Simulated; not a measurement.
# Tl2O2I2, r2SCAN: a self-consistent calculation at fixed positions

Program: an electronic-structure code (development build), plane waves with its own PAW datasets. The cell is a known structure type with other elements put in, then strained and with its atoms displaced. It was generated, and needn't be a real material.

## Input

Lengths are in Å, energies in eV and positions fractional. Keys for the starting density, mixing and convergence are left out.

```yaml
crystal:
  lattice:
    - [3.965549, 0.009957, 0.011869]
    - [0.009957, 3.876954, -0.007514]
    - [0.02719, -0.017214, 9.176458]
  atoms:
    - { symbol: Tl, position: [0.953604, 0.502353, 0.129665] }
    - { symbol: Tl, position: [0.539566, 0.996981, 0.875699] }
    - { symbol: O, position: [0.964092, 0.046479, 0.996421] }
    - { symbol: O, position: [0.451252, 0.457556, 0.981915] }
    - { symbol: I, position: [0.029646, 0.539792, 0.670701] }
    - { symbol: I, position: [0.545333, 0.987851, 0.331901] }
kpoints:
  mp_grid: { grid: [5, 5, 2], shift: [0.5, 0.5, 0.0] }
magnetization:
  spin_polarized: false
scf:
  occupations: { method: fermi_dirac }
  lower_state_search: "off"
hamiltonian:
  pseudopotentials: { kind: paw }
  xc: r2scan
basis:
  ecutwfc: 500
```

## Result

- Free energy: -39106.7969 eV per cell, -6517.7995 eV per atom (its zero depends on the PAW datasets)
- Energy extrapolated to zero smearing: -39106.7788 eV per cell
- Valence electrons: 72
- k-points at the start of the run: 26
- Spin: not polarised

Electrons near each atom are the smooth valence density's integral over a sphere (radii in Å: Tl 1.40, O 0.95, I 1.40). The spheres may overlap, only waves up to 11 Å⁻¹ are summed, and the values aren't ionic charges.

| Atom | Electrons |
|---|---|
| Tl 1 | 11.14 |
| Tl 2 | 11.35 |
| O 3 | 5.68 |
| O 4 | 5.64 |
| I 5 | 15.05 |
| I 6 | 15.05 |

Long-wave Fourier components of the smooth valence density, as its integral over the cell times exp(-iG·r), in electrons:

| h k l | d, Å | Re | Im |
|---|---|---|---|
| 0 0 1 | 9.176 | 12.9 | 0.67 |
| 0 0 2 | 4.588 | -3.96 | 1.67 |
| 1 0 0 | 3.966 | 0.34 | 5.44 |
| 0 1 0 | 3.877 | 0.28 | 1.49 |
| 1 0 1 | 3.648 | 5.16 | 10.3 |
| 1 0 -1 | 3.632 | -5.36 | -6.15 |
| 0 1 -1 | 3.576 | 1.47 | 4.47 |
| 0 1 1 | 3.566 | -1.74 | -13.1 |
| 0 0 3 | 3.059 | 18.9 | 1.88 |
| 1 0 2 | 3.009 | -4.07 | -31.6 |
| 1 0 -2 | 2.991 | 2.80 | 29.6 |
| 0 1 -2 | 2.967 | -1.06 | -33.6 |
| 0 1 2 | 2.956 | 2.36 | 25.2 |
| 1 1 0 | 2.779 | -22.1 | 7.65 |

This state isn't known to be the ground state.
